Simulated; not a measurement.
# Si4Gd4Co2, PBE: a self-consistent calculation at fixed positions

Program: an electronic-structure code (development build), plane waves with its own PAW datasets. The cell matches entry 1532881 of the Crystallography Open Database, at 1.015 times its volume per atom.

## Input

Lengths are in Å, energies in eV and positions fractional. Keys for the starting density, mixing and convergence are left out.

```yaml
crystal:
  lattice:
    - [0.0, 4.182925, 0.0]
    - [5.307049, -2.091463, 0.0]
    - [-0.381609, 2.091463, -8.849269]
  atoms:
    - { symbol: Si, position: [0.3495, 0.2641, 0.5651] }
    - { symbol: Si, position: [0.6505, 0.7359, 0.4349] }
    - { symbol: Gd, position: [0.18848, 0.27187, 0.89491] }
    - { symbol: Gd, position: [0.81152, 0.72813, 0.10509] }
    - { symbol: Gd, position: [0.99928, 0.67198, 0.67342] }
    - { symbol: Gd, position: [0.00072, 0.32802, 0.32658] }
    - { symbol: Co, position: [0.2726, 0.9222, 0.377] }
    - { symbol: Co, position: [0.7274, 0.0778, 0.623] }
    - { symbol: Si, position: [0.497, 0.8693, 0.8753] }
    - { symbol: Si, position: [0.503, 0.1307, 0.1247] }
kpoints:
  mp_grid: { grid: [5, 4, 2], shift: [0.0, 0.0, 0.5] }
magnetization:
  spin_polarized: false
scf:
  occupations: { method: fermi_dirac }
  lower_state_search: "off"
hamiltonian:
  pseudopotentials: { kind: paw }
  xc: pbe
basis:
  ecutwfc: 420
```

## Result

- Free energy: -50103.3782 eV per cell, -5010.3378 eV per atom (its zero depends on the PAW datasets)
- Energy extrapolated to zero smearing: -50101.7462 eV per cell
- Valence electrons: 122
- k-points at the start of the run: 20
- Spin: not polarised

Electrons near each atom are the smooth valence density's integral over a sphere (radii in Å: Si 1.40, Gd 1.40, Co 1.39). The spheres may overlap, only waves up to 11 Å⁻¹ are summed, and the values aren't ionic charges.

| Atom | Electrons |
|---|---|
| Si 1 | 3.49 |
| Si 2 | 3.49 |
| Gd 3 | 15.89 |
| Gd 4 | 15.89 |
| Gd 5 | 15.92 |
| Gd 6 | 15.92 |
| Co 7 | 16.78 |
| Co 8 | 16.78 |
| Si 9 | 3.42 |
| Si 10 | 3.42 |

Long-wave Fourier components of the smooth valence density, as its integral over the cell times exp(-iG·r), in electrons:

| h k l | d, Å | Re | Im |
|---|---|---|---|
| 0 0 1 | 8.849 | -14.0 | 0.00 |
| 0 1 0 | 5.302 | 12.5 | 0.00 |
| 0 1 -1 | 4.637 | -17.2 | 0.00 |
| 0 1 1 | 4.464 | -8.64 | 0.00 |
| 0 0 2 | 4.425 | -5.04 | 0.00 |
| 1 -1 1 | 3.813 | 24.7 | 0.00 |
| 1 0 0 | 3.813 | 24.7 | 0.00 |
| 1 0 1 | 3.788 | -5.93 | 0.00 |
| 1 -1 0 | 3.788 | -5.93 | 0.00 |
| 0 1 -2 | 3.471 | -16.4 | 0.00 |
| 0 1 2 | 3.327 | 27.5 | 0.00 |
| 1 0 -1 | 3.272 | 2.97 | 0.00 |
| 1 -1 2 | 3.272 | 2.97 | 0.00 |
| 1 0 2 | 3.225 | 32.8 | 0.00 |

This state isn't known to be the ground state.
